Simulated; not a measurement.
# SrAs2Cu4, r2SCAN: a self-consistent calculation at fixed positions

Program: an electronic-structure code (development build), plane waves with its own PAW datasets. The cell is strained, with displaced atoms. It was generated, and needn't be a real material.

## Input

Lengths are in Å, energies in eV and positions fractional. Keys for the starting density, mixing and convergence are left out.

```yaml
crystal:
  lattice:
    - [2.067214, 3.626414, -0.087411]
    - [-2.222734, 3.716204, -0.066067]
    - [0.012141, -2.61235, 7.937813]
  atoms:
    - { symbol: Sr, position: [0.960444, 0.016375, 0.972751] }
    - { symbol: As, position: [0.291598, 0.231882, 0.739494] }
    - { symbol: As, position: [0.802474, 0.738998, 0.248216] }
    - { symbol: Cu, position: [0.155846, 0.097702, 0.418776] }
    - { symbol: Cu, position: [0.843545, 0.83109, 0.544712] }
    - { symbol: Cu, position: [0.461634, 0.42775, 0.30895] }
    - { symbol: Cu, position: [0.518315, 0.58881, 0.670186] }
kpoints:
  mp_grid: { grid: [5, 5, 3], shift: [0.0, 0.0, 0.0] }
magnetization:
  spin_polarized: false
scf:
  occupations: { method: fermi_dirac }
  lower_state_search: "off"
hamiltonian:
  pseudopotentials: { kind: paw }
  xc: r2scan
basis:
  ecutwfc: 500
```

## Result

- Free energy: -39811.5205 eV per cell, -5687.3601 eV per atom (its zero depends on the PAW datasets)
- Energy extrapolated to zero smearing: -39811.5001 eV per cell
- Valence electrons: 116
- k-points at the start of the run: 38
- Spin: not polarised

Electrons near each atom are the smooth valence density's integral over a sphere (radii in Å: Sr 1.40, As 1.40, Cu 1.40). The spheres may overlap, only waves up to 11 Å⁻¹ are summed, and the values aren't ionic charges.

| Atom | Electrons |
|---|---|
| Sr 1 | 8.05 |
| As 2 | 14.27 |
| As 3 | 14.28 |
| Cu 4 | 18.61 |
| Cu 5 | 18.61 |
| Cu 6 | 18.64 |
| Cu 7 | 18.60 |

Long-wave Fourier components of the smooth valence density, as its integral over the cell times exp(-iG·r), in electrons:

| h k l | d, Å | Re | Im |
|---|---|---|---|
| 0 0 1 | 7.881 | -40.9 | -3.39 |
| 0 0 2 | 3.941 | -16.2 | 2.69 |
| 0 1 0 | 3.717 | -0.78 | 5.59 |
| 1 1 -1 | 3.647 | -4.52 | 3.67 |
| 0 1 -1 | 3.605 | -2.23 | -6.84 |
| 1 0 0 | 3.576 | -7.24 | -0.77 |
| 1 0 -1 | 3.504 | -3.56 | 8.34 |
| 1 1 0 | 3.461 | 0.38 | 3.80 |
| 1 1 -2 | 3.176 | -1.25 | -6.65 |
| 0 1 1 | 3.163 | -1.96 | -5.98 |
| 1 0 1 | 3.055 | 7.08 | -5.18 |
| 0 1 -2 | 2.965 | 8.49 | -2.95 |
| 1 0 -2 | 2.925 | 13.5 | -0.18 |
| 1 1 1 | 2.840 | 8.65 | 0.23 |

This state isn't known to be the ground state.
